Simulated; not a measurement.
# O7Be4Te, a composed functional: a self-consistent calculation at fixed positions

Program: an electronic-structure code (development build), plane waves with its own PAW datasets. The cell is strained, with displaced atoms. It was generated, and needn't be a real material.

## Input

Lengths are in Å, energies in eV and positions fractional. Keys for the starting density, mixing and convergence are left out.

```yaml
crystal:
  lattice:
    - [0.032569, 3.814456, 3.816804]
    - [3.984336, 0.017259, 3.832113]
    - [4.054006, 3.899436, -0.05241]
  atoms:
    - { symbol: O, position: [0.749564, 0.75286, 0.751063] }
    - { symbol: O, position: [0.741426, 0.255618, 0.251838] }
    - { symbol: O, position: [0.739259, 0.256932, 0.741296] }
    - { symbol: O, position: [0.247396, 0.747607, 0.749383] }
    - { symbol: O, position: [0.251763, 0.744931, 0.261514] }
    - { symbol: O, position: [0.753291, 0.742968, 0.246904] }
    - { symbol: O, position: [0.251717, 0.247787, 0.751615] }
    - { symbol: Be, position: [0.623066, 0.63022, 0.627345] }
    - { symbol: Be, position: [0.123438, 0.628377, 0.622666] }
    - { symbol: Be, position: [0.626537, 0.62899, 0.11463] }
    - { symbol: Be, position: [0.628279, 0.117888, 0.630352] }
    - { symbol: Te, position: [0.996686, 3.3e-05, 0.999216] }
kpoints:
  mp_grid: { grid: [4, 4, 4], shift: [0.5, 0.0, 0.5] }
magnetization:
  spin_polarized: false
scf:
  occupations: { method: fermi_dirac }
  lower_state_search: "off"
hamiltonian:
  pseudopotentials: { kind: paw }
  xc: { exchange: r2scan, correlation: pbe }
basis:
  ecutwfc: 500
```

## Result

- Free energy: -11358.1071 eV per cell, -946.5089 eV per atom (its zero depends on the PAW datasets)
- Energy extrapolated to zero smearing: -11358.1071 eV per cell
- Valence electrons: 66
- k-points at the start of the run: 32
- Spin: not polarised

Electrons near each atom are the smooth valence density's integral over a sphere (radii in Å: O 0.95, Be 1.31, Te 1.40). The spheres may overlap, only waves up to 11 Å⁻¹ are summed, and the values aren't ionic charges.

| Atom | Electrons |
|---|---|
| O 1 | 5.96 |
| O 2 | 5.82 |
| O 3 | 5.87 |
| O 4 | 5.85 |
| O 5 | 5.86 |
| O 6 | 5.87 |
| O 7 | 5.87 |
| Be 8 | 3.75 |
| Be 9 | 3.97 |
| Be 10 | 3.97 |
| Be 11 | 4.06 |
| Te 12 | 14.75 |

Long-wave Fourier components of the smooth valence density, as the integral over the cell of the density times exp(-iG·r), in electrons:

| h k l | d, Å | Re | Im |
|---|---|---|---|
| 0 0 1 | 4.581 | 9.96 | 6.89 |
| 1 1 1 | 4.499 | 9.17 | -6.49 |
| 0 1 0 | 4.476 | 9.72 | 6.76 |
| 1 0 0 | 4.450 | 9.78 | 6.91 |
| 0 1 1 | 4.002 | 15.9 | 0.54 |
| 1 1 0 | 3.850 | 15.7 | 0.66 |
| 1 0 1 | 3.847 | 15.7 | 0.31 |
| 1 1 2 | 2.810 | 4.21 | 0.11 |
| 1 0 -1 | 2.787 | 4.15 | 0.40 |
| 1 2 1 | 2.762 | 4.13 | -0.39 |
| 0 1 -1 | 2.745 | 4.11 | -0.41 |
| 1 -1 0 | 2.738 | 4.10 | -0.76 |
| 2 1 1 | 2.698 | 4.04 | 0.40 |
| 0 1 2 | 2.424 | 7.76 | -3.54 |

This state isn't known to be the ground state.
